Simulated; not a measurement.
# Ga2Na2As4K4, a composed functional: a self-consistent calculation at fixed positions

Program: an electronic-structure code (development build), plane waves with its own PAW datasets. The cell is strained, with displaced atoms. It was generated, and needn't be a real material.

## Input

Lengths are in Å, energies in eV and positions fractional. Keys for the starting density, mixing and convergence are left out.

```yaml
crystal:
  lattice:
    - [0.132863, 0.076342, 6.487476]
    - [6.483318, 0.108451, 0.136087]
    - [3.294492, 7.226778, -3.089704]
  atoms:
    - { symbol: Ga, position: [0.741129, 0.513782, 0.000883] }
    - { symbol: Ga, position: [0.273129, 0.490603, 0.00922] }
    - { symbol: Na, position: [0.260549, 0.9831, 0.037735] }
    - { symbol: Na, position: [0.741908, 0.99908, 0.990752] }
    - { symbol: As, position: [0.591609, 0.615952, 0.166708] }
    - { symbol: As, position: [0.381679, 0.401639, 0.806499] }
    - { symbol: As, position: [0.895585, 0.794919, 0.816639] }
    - { symbol: As, position: [0.091874, 0.197446, 0.202104] }
    - { symbol: K, position: [0.829509, 0.401858, 0.677452] }
    - { symbol: K, position: [0.184455, 0.570424, 0.34135] }
    - { symbol: K, position: [0.662051, 0.092519, 0.354854] }
    - { symbol: K, position: [0.316461, 0.944962, 0.642796] }
kpoints:
  mp_grid: { grid: [3, 3, 3], shift: [0.0, 0.5, 0.5] }
magnetization:
  spin_polarized: false
scf:
  occupations: { method: methfessel_paxton, width: 0.0288 }
  lower_state_search: "off"
hamiltonian:
  pseudopotentials: { kind: paw }
  xc: { exchange: { slater: 0.21, rpw86: 0.79 }, correlation: lda }
basis:
  ecutwfc: 420
```

## Result

- Free energy: -36450.4757 eV per cell, -3037.5396 eV per atom (its zero depends on the PAW datasets)
- Energy extrapolated to zero smearing: -36450.4757 eV per cell
- Valence electrons: 140
- k-points at the start of the run: 14
- Spin: not polarised

Electrons near each atom are the smooth valence density's integral over a sphere (radii in Å: Ga 1.40, Na 1.40, As 1.40, K 1.40). The spheres may overlap, only waves up to 11 Å⁻¹ are summed, and the values aren't ionic charges.

| Atom | Electrons |
|---|---|
| Ga 1 | 12.34 |
| Ga 2 | 12.25 |
| Na 3 | 8.43 |
| Na 4 | 8.43 |
| As 5 | 14.39 |
| As 6 | 14.22 |
| As 7 | 14.22 |
| As 8 | 14.20 |
| K 9 | 7.87 |
| K 10 | 7.88 |
| K 11 | 7.88 |
| K 12 | 7.88 |

Long-wave Fourier components of the smooth valence density, as its integral over the cell times exp(-iG·r), in electrons:

| h k l | d, Å | Re | Im |
|---|---|---|---|
| 0 0 1 | 7.206 | 44.8 | -1.38 |
| 0 1 1 | 5.981 | -22.6 | 3.26 |
| 1 0 0 | 5.962 | -2.86 | -1.60 |
| 1 0 -1 | 5.862 | 0.28 | 2.14 |
| 0 1 0 | 5.837 | -19.4 | -0.09 |
| 1 1 0 | 4.678 | -0.56 | -0.30 |
| 1 -1 -1 | 4.491 | 6.63 | 0.25 |
| 1 1 1 | 3.997 | -23.4 | -2.82 |
| 0 1 2 | 3.920 | -0.35 | 4.10 |
| 1 0 1 | 3.902 | -6.74 | 3.63 |
| 1 1 -1 | 3.854 | 23.1 | 0.71 |
| 1 -1 -2 | 3.823 | -13.4 | -0.84 |
| 1 0 -2 | 3.818 | -2.45 | -0.64 |
| 0 1 -1 | 3.800 | -5.93 | 6.75 |

This state isn't known to be the ground state.
